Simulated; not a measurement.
# Sn4S6, r2SCAN: a self-consistent calculation at fixed positions

Program: an electronic-structure code (development build), plane waves with its own PAW datasets. The cell is a crystal's, with a point defect. It was generated, and needn't be a real material.

## Input

Lengths are in Å, energies in eV and positions fractional. Keys for the starting density, mixing and convergence are left out.

```yaml
crystal:
  lattice:
    - [-0.138549, 6.614936, -0.046689]
    - [5.881786, -3.427786, 0.109856]
    - [3.709821, -0.03487, -6.198057]
  atoms:
    - { symbol: Sn, position: [0.432831, 0.068222, 0.88509] }
    - { symbol: Sn, position: [0.655002, 0.111452, 0.361468] }
    - { symbol: S, position: [0.138811, 0.398997, 0.881014] }
    - { symbol: Sn, position: [0.260024, 0.37312, 0.40768] }
    - { symbol: S, position: [0.08456, 0.999157, 0.01959] }
    - { symbol: S, position: [0.88651, 0.962587, 0.535228] }
    - { symbol: S, position: [0.257814, 0.684418, 0.506519] }
    - { symbol: S, position: [0.450303, 0.717745, 0.965339] }
    - { symbol: Sn, position: [0.762146, 0.365896, 0.973022] }
    - { symbol: S, position: [0.60332, 0.347189, 0.493907] }
kpoints:
  mp_grid: { grid: [4, 4, 3], shift: [0.0, 0.5, 0.5] }
magnetization:
  spin_polarized: false
scf:
  occupations: { method: fermi_dirac, width: 0.0483 }
  lower_state_search: "off"
hamiltonian:
  pseudopotentials: { kind: paw }
  xc: r2scan
basis:
  ecutwfc: 500
```

## Result

- Free energy: -29585.0364 eV per cell, -2958.5036 eV per atom (its zero depends on the PAW datasets)
- Energy extrapolated to zero smearing: -29585.0110 eV per cell
- Valence electrons: 92
- k-points at the start of the run: 24
- Spin: not polarised

Electrons near each atom are the smooth valence density's integral over a sphere (radii in Å: Sn 1.40, S 1.32). The spheres may overlap, only waves up to 11 Å⁻¹ are summed, and the values aren't ionic charges.

| Atom | Electrons |
|---|---|
| Sn 1 | 12.77 |
| Sn 2 | 12.62 |
| S 3 | 5.35 |
| Sn 4 | 12.34 |
| S 5 | 5.40 |
| S 6 | 5.43 |
| S 7 | 5.38 |
| S 8 | 5.38 |
| Sn 9 | 12.66 |
| S 10 | 5.51 |

Long-wave Fourier components of the smooth valence density, as the integral over the cell of the density times exp(-iG·r), in electrons:

| h k l | d, Å | Re | Im |
|---|---|---|---|
| 0 0 1 | 6.252 | 1.87 | -0.88 |
| 1 -1 0 | 5.635 | -16.2 | 1.39 |
| 0 1 1 | 5.482 | -2.82 | 1.44 |
| 1 0 0 | 5.419 | -14.4 | -1.10 |
| 0 1 0 | 5.028 | 3.53 | -24.5 |
| 1 -1 -1 | 4.893 | -18.7 | -12.3 |
| 1 0 1 | 4.818 | 3.79 | 3.78 |
| 1 -1 1 | 3.717 | -2.53 | -15.8 |
| 1 0 -1 | 3.623 | -3.29 | 4.00 |
| 0 1 2 | 3.577 | 12.9 | -2.57 |
| 1 -2 -1 | 3.401 | 11.1 | -25.6 |
| 2 -1 0 | 3.305 | 25.0 | -9.91 |
| 1 1 1 | 3.281 | 8.68 | -28.9 |
| 0 1 -1 | 3.211 | 5.65 | -0.82 |

This state isn't known to be the ground state.
